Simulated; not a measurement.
# Mn2Cl2, LDA with spin-orbit coupling: a self-consistent calculation at fixed positions

Program: an electronic-structure code (development build), plane waves with its own PAW datasets. The cell is a known structure type with other elements put in, at an estimated volume. It was generated, and needn't be a real material.

## Input

Lengths are in Å, energies in eV and positions fractional. Keys for the starting density, mixing and convergence are left out.

```yaml
crystal:
  lattice:
    - [3.858285, 0.0, 0.0]
    - [-1.929142, 3.341376, 0.0]
    - [0.0, 0.0, 6.019545]
  atoms:
    - { symbol: Mn, position: [0.0, 0.0, 0.0], spin: 4.45, spin_axis: [0.0, 0.0, 1.0] }
    - { symbol: Mn, position: [0.0, 0.0, 0.5], spin: 4.45, spin_axis: [0.86603, 0.0, -0.5] }
    - { symbol: Cl, position: [0.33333, 0.66667, 0.25] }
    - { symbol: Cl, position: [0.66666, 0.33333, 0.75] }
kpoints:
  mp_grid: { grid: [5, 5, 3], shift: [0.0, 0.0, 0.5] }
magnetization:
  noncollinear: true
  spin_orbit: true
scf:
  occupations: { method: fermi_dirac, width: 0.0444 }
hamiltonian:
  pseudopotentials: { kind: paw_fr }
  xc: lda
basis:
  ecutwfc: 420
```

## Result

The moments were held by a constraint that the input above leaves out: spin_locking {"lock_directions": true}.

- Free energy: -9769.7842 eV per cell, -2442.4461 eV per atom (its zero depends on the PAW datasets)
- Energy extrapolated to zero smearing: -9769.7691 eV per cell
- Valence electrons: 44
- k-points at the start of the run: 38
- Spin: spinor wavefunctions
- Total spin moment of the cell: about (3.6, 0.0, 2.1) μB

Electrons near each atom are the smooth valence density's integral over a sphere (radii in Å: Mn 1.40, Cl 1.28). The spheres may overlap, only waves up to 11 Å⁻¹ are summed, and the values aren't ionic charges. The spin moments are the program's own, under a smooth weight round each atom that overlaps its neighbours', so an atom can show some of a neighbour's spin and they needn't add up to the total.

| Atom | Electrons | Spin moment (x, y, z), μB |
|---|---|---|
| Mn 1 | 13.97 | 0.01, 0.00, 3.57 |
| Mn 2 | 13.97 | 3.10, 0.00, -1.78 |
| Cl 3 | 6.20 | 0.07, 0.00, 0.04 |
| Cl 4 | 6.20 | 0.07, 0.00, 0.04 |

Long-wave Fourier components of the smooth valence density, as its integral over the cell times exp(-iG·r), in electrons:

| h k l | d, Å | Re | Im |
|---|---|---|---|
| 0 1 0 | 3.341 | 18.1 | 0.00 |
| 1 0 0 | 3.341 | 18.1 | 0.00 |
| 1 -1 0 | 3.341 | 18.1 | 0.00 |
| 0 0 2 | 3.010 | 13.8 | 0.00 |
| 0 1 1 | 2.921 | 5.74 | 0.00 |
| 0 1 -1 | 2.921 | -5.74 | 0.00 |
| 1 0 1 | 2.921 | -5.74 | 0.00 |
| 1 0 -1 | 2.921 | 5.74 | 0.00 |
| 1 -1 1 | 2.921 | 5.74 | 0.00 |
| 1 -1 -1 | 2.921 | -5.74 | 0.00 |
| 0 1 2 | 2.236 | 18.8 | 0.00 |
| 0 1 -2 | 2.236 | 18.8 | 0.00 |
| 1 0 2 | 2.236 | 18.8 | 0.00 |
| 1 0 -2 | 2.236 | 18.8 | 0.00 |
